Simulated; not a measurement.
# Cd2Cl4, r2SCAN: a self-consistent calculation at fixed positions

Program: an electronic-structure code (development build), plane waves with its own PAW datasets. The cell is strained, with displaced atoms. It was generated, and needn't be a real material.

## Input

Lengths are in Å, energies in eV and positions fractional. Keys for the starting density, mixing and convergence are left out.

```yaml
crystal:
  lattice:
    - [-4.936494, -3.553983, -0.007994]
    - [-0.033233, 2.003466, -3.251705]
    - [2.326151, -5.137561, -3.161799]
  atoms:
    - { symbol: Cd, position: [0.985325, 0.005048, 0.00826] }
    - { symbol: Cd, position: [0.965276, 0.456922, 0.477431] }
    - { symbol: Cl, position: [0.208797, 0.612207, 0.15182] }
    - { symbol: Cl, position: [0.27252, 0.153866, 0.58161] }
    - { symbol: Cl, position: [0.741837, 0.919537, 0.378189] }
    - { symbol: Cl, position: [0.765561, 0.352759, 0.91091] }
kpoints:
  mp_grid: { grid: [3, 5, 3], shift: [0.5, 0.5, 0.0] }
magnetization:
  spin_polarized: false
scf:
  occupations: { method: methfessel_paxton, width: 0.2658 }
  lower_state_search: "off"
hamiltonian:
  pseudopotentials: { kind: paw }
  xc: r2scan
basis:
  ecutwfc: 500
```

## Result

- Free energy: -20877.1847 eV per cell, -3479.5308 eV per atom (its zero depends on the PAW datasets)
- Energy extrapolated to zero smearing: -20877.1847 eV per cell
- Valence electrons: 68
- k-points at the start of the run: 23
- Spin: not polarised

Electrons near each atom are the smooth valence density's integral over a sphere (radii in Å: Cd 1.40, Cl 1.28). The spheres may overlap, only waves up to 11 Å⁻¹ are summed, and the values aren't ionic charges.

| Atom | Electrons |
|---|---|
| Cd 1 | 18.76 |
| Cd 2 | 18.83 |
| Cl 3 | 6.35 |
| Cl 4 | 6.20 |
| Cl 5 | 6.37 |
| Cl 6 | 6.32 |

Long-wave Fourier components of the smooth valence density, as the integral over the cell of the density times exp(-iG·r), in electrons:

| h k l | d, Å | Re | Im |
|---|---|---|---|
| 0 0 1 | 6.360 | -0.91 | -6.37 |
| 1 0 0 | 5.711 | 35.4 | 5.51 |
| 1 0 1 | 4.690 | 2.43 | -3.87 |
| 1 0 -1 | 3.913 | 2.32 | 4.05 |
| 0 1 0 | 3.641 | 0.91 | -6.69 |
| 1 -1 0 | 3.603 | -2.28 | 3.83 |
| 0 1 1 | 3.232 | 25.3 | 4.62 |
| 1 -1 1 | 3.223 | 26.1 | 2.67 |
| 0 0 2 | 3.180 | 29.7 | 2.83 |
| 0 1 -1 | 3.092 | 13.4 | 2.38 |
| 1 -1 -1 | 3.053 | 12.8 | -1.86 |
| 1 0 2 | 3.019 | 11.9 | 7.07 |
| 2 0 0 | 2.856 | 12.3 | 7.55 |
| 2 0 1 | 2.800 | 0.50 | -4.97 |

This state isn't known to be the ground state.
